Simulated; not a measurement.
# Ba2Cu2Bi2, PBE: a self-consistent calculation at fixed positions

Program: an electronic-structure code (development build), plane waves with its own PAW datasets. The cell is a crystal's, with a point defect. It was generated, and needn't be a real material.

## Input

Lengths are in Å, energies in eV and positions fractional. Keys for the starting density, mixing and convergence are left out.

```yaml
crystal:
  lattice:
    - [5.002604, 0.141193, -0.018148]
    - [-2.379025, 3.998349, -0.053701]
    - [-0.036242, -0.144758, 9.76544]
  atoms:
    - { symbol: Ba, position: [0.347652, 0.694139, 0.736218] }
    - { symbol: Cu, position: [0.646142, 0.312237, 0.246493] }
    - { symbol: Bi, position: [0.355479, 0.654841, 0.254545] }
    - { symbol: Bi, position: [0.684983, 0.362879, 0.750592] }
    - { symbol: Cu, position: [0.002285, 0.005657, 0.995805] }
    - { symbol: Ba, position: [0.994939, 0.997861, 0.494375] }
kpoints:
  mp_grid: { grid: [4, 5, 2], shift: [0.5, 0.5, 0.5] }
magnetization:
  spin_polarized: false
scf:
  occupations: { method: fermi_dirac }
  lower_state_search: "off"
hamiltonian:
  pseudopotentials: { kind: paw }
  xc: pbe
basis:
  ecutwfc: 420
```

## Result

- Free energy: -49939.3520 eV per cell, -8323.2253 eV per atom (its zero depends on the PAW datasets)
- Energy extrapolated to zero smearing: -49939.3132 eV per cell
- Valence electrons: 88
- k-points at the start of the run: 20
- Spin: not polarised

Electrons near each atom are the smooth valence density's integral over a sphere (radii in Å: Ba 1.40, Cu 1.40, Bi 1.40). The spheres may overlap, only waves up to 11 Å⁻¹ are summed, and the values aren't ionic charges.

| Atom | Electrons |
|---|---|
| Ba 1 | 7.70 |
| Cu 2 | 18.28 |
| Bi 3 | 12.88 |
| Bi 4 | 13.23 |
| Cu 5 | 17.93 |
| Ba 6 | 7.39 |

Long-wave Fourier components of the smooth valence density, as the integral over the cell of the density times exp(-iG·r), in electrons:

| h k l | d, Å | Re | Im |
|---|---|---|---|
| 0 0 1 | 9.762 | 8.98 | -9.45 |
| 0 0 2 | 4.881 | -23.2 | 0.31 |
| 1 0 0 | 4.371 | -2.10 | 9.94 |
| 1 -1 0 | 4.150 | 2.64 | -8.80 |
| 0 1 0 | 4.062 | 0.92 | -9.99 |
| 1 0 -1 | 4.021 | 11.7 | -8.82 |
| 1 0 1 | 3.958 | 11.0 | 9.84 |
| 1 -1 1 | 3.833 | 11.8 | 3.48 |
| 1 -1 -1 | 3.805 | 10.8 | -4.90 |
| 0 1 -1 | 3.791 | 14.9 | -5.39 |
| 0 1 1 | 3.712 | 7.62 | 2.22 |
| 1 0 -2 | 3.291 | 39.0 | -11.6 |
| 0 0 3 | 3.254 | 12.0 | 11.7 |
| 1 0 2 | 3.222 | 39.0 | -8.51 |

This state isn't known to be the ground state.
